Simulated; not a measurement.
# Sr4Bi2, a composed functional: a self-consistent calculation at fixed positions

Program: an electronic-structure code (development build), plane waves with its own PAW datasets. The cell is strained, with displaced atoms. It was generated, and needn't be a real material.

## Input

Lengths are in Å, energies in eV and positions fractional. Keys for the starting density, mixing and convergence are left out.

```yaml
crystal:
  lattice:
    - [-0.026698, 5.277286, 0.037788]
    - [4.991797, -0.026698, -0.011572]
    - [2.502967, 2.558619, -8.888729]
  atoms:
    - { symbol: Sr, position: [0.487702, 0.994815, 0.008379] }
    - { symbol: Sr, position: [0.982614, 0.483348, 0.992154] }
    - { symbol: Sr, position: [0.319728, 0.34128, 0.338974] }
    - { symbol: Sr, position: [0.665182, 0.656923, 0.66539] }
    - { symbol: Bi, position: [0.149681, 0.147347, 0.722308] }
    - { symbol: Bi, position: [0.837873, 0.844669, 0.282423] }
kpoints:
  mp_grid: { grid: [4, 4, 2], shift: [0.5, 0.5, 0.0] }
magnetization:
  spin_polarized: false
scf:
  occupations: { method: fermi_dirac }
  lower_state_search: "off"
hamiltonian:
  pseudopotentials: { kind: paw }
  xc: { exchange: { rpw86: 0.74, pbe: 0.26 }, correlation: pbe }
basis:
  ecutwfc: 420
```

## Result

- Free energy: -39212.1627 eV per cell, -6535.3604 eV per atom (its zero depends on the PAW datasets)
- Energy extrapolated to zero smearing: -39212.1289 eV per cell
- Valence electrons: 70
- k-points at the start of the run: 16
- Spin: not polarised

Electrons near each atom are the smooth valence density's integral over a sphere (radii in Å: Sr 1.40, Bi 1.40). The spheres may overlap, only waves up to 11 Å⁻¹ are summed, and the values aren't ionic charges.

| Atom | Electrons |
|---|---|
| Sr 1 | 8.06 |
| Sr 2 | 8.07 |
| Sr 3 | 7.98 |
| Sr 4 | 7.99 |
| Bi 5 | 12.97 |
| Bi 6 | 12.96 |

Long-wave Fourier components of the smooth valence density, as its integral over the cell times exp(-iG·r), in electrons:

| h k l | d, Å | Re | Im |
|---|---|---|---|
| 0 0 1 | 8.901 | 3.40 | 0.17 |
| 1 0 0 | 5.079 | 6.43 | 0.42 |
| 1 0 1 | 5.039 | 9.32 | 1.10 |
| 0 1 1 | 4.812 | 9.90 | -1.00 |
| 0 1 0 | 4.801 | 5.70 | -0.21 |
| 0 0 2 | 4.450 | -13.4 | 0.74 |
| 1 0 -1 | 3.972 | -6.96 | -0.72 |
| 1 0 2 | 3.915 | -5.08 | 1.46 |
| 0 1 2 | 3.828 | -5.12 | -1.78 |
| 0 1 -1 | 3.811 | -6.54 | -0.33 |
| 1 -1 0 | 3.645 | 19.2 | 0.47 |
| 1 1 1 | 3.608 | 19.0 | -0.39 |
| 1 -1 -1 | 3.389 | -20.4 | -0.72 |
| 1 -1 1 | 3.357 | -17.6 | -0.35 |

This state isn't known to be the ground state.
